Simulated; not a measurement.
# KAl2O6Cl, r2SCAN: a self-consistent calculation at fixed positions

Program: an electronic-structure code (development build), plane waves with its own PAW datasets. The cell is a known structure type with other elements put in, at an estimated volume. It was generated, and needn't be a real material.

## Input

Lengths are in Å, energies in eV and positions fractional. Keys for the starting density, mixing and convergence are left out.

```yaml
crystal:
  lattice:
    - [5.554227, 0.0, 0.0]
    - [-2.777113, 4.810105, 0.0]
    - [0.0, 0.0, 7.794048]
  atoms:
    - { symbol: K, position: [0.0, 0.0, 0.0] }
    - { symbol: Al, position: [0.3333, 0.6667, 0.0] }
    - { symbol: Al, position: [0.6667, 0.3333, 0.0] }
    - { symbol: O, position: [0.0, 0.63615, 0.1334] }
    - { symbol: O, position: [0.36385, 0.36385, 0.1334] }
    - { symbol: O, position: [0.63615, 0.0, 0.1334] }
    - { symbol: O, position: [0.36385, 0.0, 0.8666] }
    - { symbol: O, position: [0.63615, 0.63615, 0.8666] }
    - { symbol: O, position: [0.0, 0.36385, 0.8666] }
    - { symbol: Cl, position: [0.0, 0.0, 0.5] }
kpoints:
  mp_grid: { grid: [4, 4, 3], shift: [0.0, 0.0, 0.5] }
magnetization:
  spin_polarized: false
scf:
  occupations: { method: fermi_dirac }
  lower_state_search: "off"
hamiltonian:
  pseudopotentials: { kind: paw }
  xc: r2scan
basis:
  ecutwfc: 500
```

## Result

- Free energy: -7107.6539 eV per cell, -710.7654 eV per atom (its zero depends on the PAW datasets)
- Energy extrapolated to zero smearing: -7107.2993 eV per cell
- Valence electrons: 58
- k-points at the start of the run: 17
- Spin: not polarised

Electrons near each atom are the smooth valence density's integral over a sphere (radii in Å: K 1.40, Al 1.40, O 0.95, Cl 1.28). The spheres may overlap, only waves up to 11 Å⁻¹ are summed, and the values aren't ionic charges.

| Atom | Electrons |
|---|---|
| K 1 | 8.30 |
| Al 2 | 2.51 |
| Al 3 | 2.51 |
| O 4 | 5.47 |
| O 5 | 5.47 |
| O 6 | 5.47 |
| O 7 | 5.47 |
| O 8 | 5.47 |
| O 9 | 5.47 |
| Cl 10 | 5.80 |

Long-wave Fourier components of the smooth valence density, as its integral over the cell times exp(-iG·r), in electrons:

| h k l | d, Å | Re | Im |
|---|---|---|---|
| 0 0 1 | 7.794 | 29.2 | 0.00 |
| 1 0 0 | 4.810 | 7.43 | 0.00 |
| 0 1 0 | 4.810 | 7.43 | 0.00 |
| 1 -1 0 | 4.810 | 7.43 | 0.00 |
| 0 1 1 | 4.093 | -1.46 | 0.00 |
| 0 1 -1 | 4.093 | -1.46 | 0.00 |
| 1 0 1 | 4.093 | -1.46 | 0.00 |
| 1 0 -1 | 4.093 | -1.46 | 0.00 |
| 1 -1 1 | 4.093 | -1.46 | 0.00 |
| 1 -1 -1 | 4.093 | -1.46 | 0.00 |
| 0 0 2 | 3.897 | 9.39 | 0.00 |
| 0 1 2 | 3.028 | 8.43 | 0.00 |
| 0 1 -2 | 3.028 | 8.43 | 0.00 |
| 1 0 2 | 3.028 | 8.43 | 0.00 |

This state isn't known to be the ground state.
